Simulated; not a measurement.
# Pt2Rh3Ce, PBE: a self-consistent calculation at fixed positions

Program: an electronic-structure code (development build), plane waves with its own PAW datasets. The cell is a known structure type with other elements put in, then strained and with its atoms displaced. It was generated, and needn't be a real material.

## Input

Lengths are in Å, energies in eV and positions fractional. Keys for the starting density, mixing and convergence are left out.

```yaml
crystal:
  lattice:
    - [2.877332, 4.944819, 0.023072]
    - [-2.878184, 4.945311, 0.005082]
    - [0.010092, 0.009119, 3.17753]
  atoms:
    - { symbol: Pt, position: [0.311006, 0.335696, 0.02279] }
    - { symbol: Pt, position: [0.662954, 0.657103, 0.011672] }
    - { symbol: Rh, position: [0.489735, 0.512286, 0.47906] }
    - { symbol: Rh, position: [0.498614, 0.019252, 0.487578] }
    - { symbol: Rh, position: [0.981848, 0.512721, 0.50264] }
    - { symbol: Ce, position: [0.992604, 0.012562, 0.008506] }
kpoints:
  mp_grid: { grid: [4, 4, 6], shift: [0.0, 0.0, 0.0] }
magnetization:
  spin_polarized: false
scf:
  occupations: { method: fermi_dirac }
  lower_state_search: "off"
hamiltonian:
  pseudopotentials: { kind: paw }
  xc: pbe
basis:
  ecutwfc: 420
```

## Result

- Free energy: -50822.5084 eV per cell, -8470.4181 eV per atom (its zero depends on the PAW datasets)
- Energy extrapolated to zero smearing: -50822.3480 eV per cell
- Valence electrons: 99
- k-points at the start of the run: 52
- Spin: not polarised

Electrons near each atom are the smooth valence density's integral over a sphere (radii in Å: Pt 1.40, Rh 1.40, Ce 1.40). The spheres may overlap, only waves up to 11 Å⁻¹ are summed, and the values aren't ionic charges.

| Atom | Electrons |
|---|---|
| Pt 1 | 18.30 |
| Pt 2 | 18.33 |
| Rh 3 | 17.35 |
| Rh 4 | 17.26 |
| Rh 5 | 17.46 |
| Ce 6 | 9.41 |

Long-wave Fourier components of the smooth valence density, as its integral over the cell times exp(-iG·r), in electrons:

| h k l | d, Å | Re | Im |
|---|---|---|---|
| 0 1 0 | 4.975 | -21.8 | -0.48 |
| 1 0 0 | 4.974 | -19.3 | -0.13 |
| 1 1 0 | 4.945 | -21.1 | -0.93 |
| 0 0 1 | 3.177 | -5.93 | -4.90 |
| 1 -1 0 | 2.878 | 14.6 | -0.12 |
| 1 2 0 | 2.861 | 14.6 | 5.01 |
| 2 1 0 | 2.860 | 14.1 | 0.76 |
| 1 0 1 | 2.688 | 3.87 | 2.01 |
| 0 1 -1 | 2.681 | 3.62 | -2.06 |
| 1 1 1 | 2.680 | 3.90 | -1.57 |
| 0 1 1 | 2.675 | 2.38 | 0.48 |
| 1 0 -1 | 2.668 | 5.35 | -3.74 |
| 1 1 -1 | 2.666 | 2.81 | -2.09 |
| 0 2 0 | 2.487 | 21.7 | -5.78 |

This state isn't known to be the ground state.
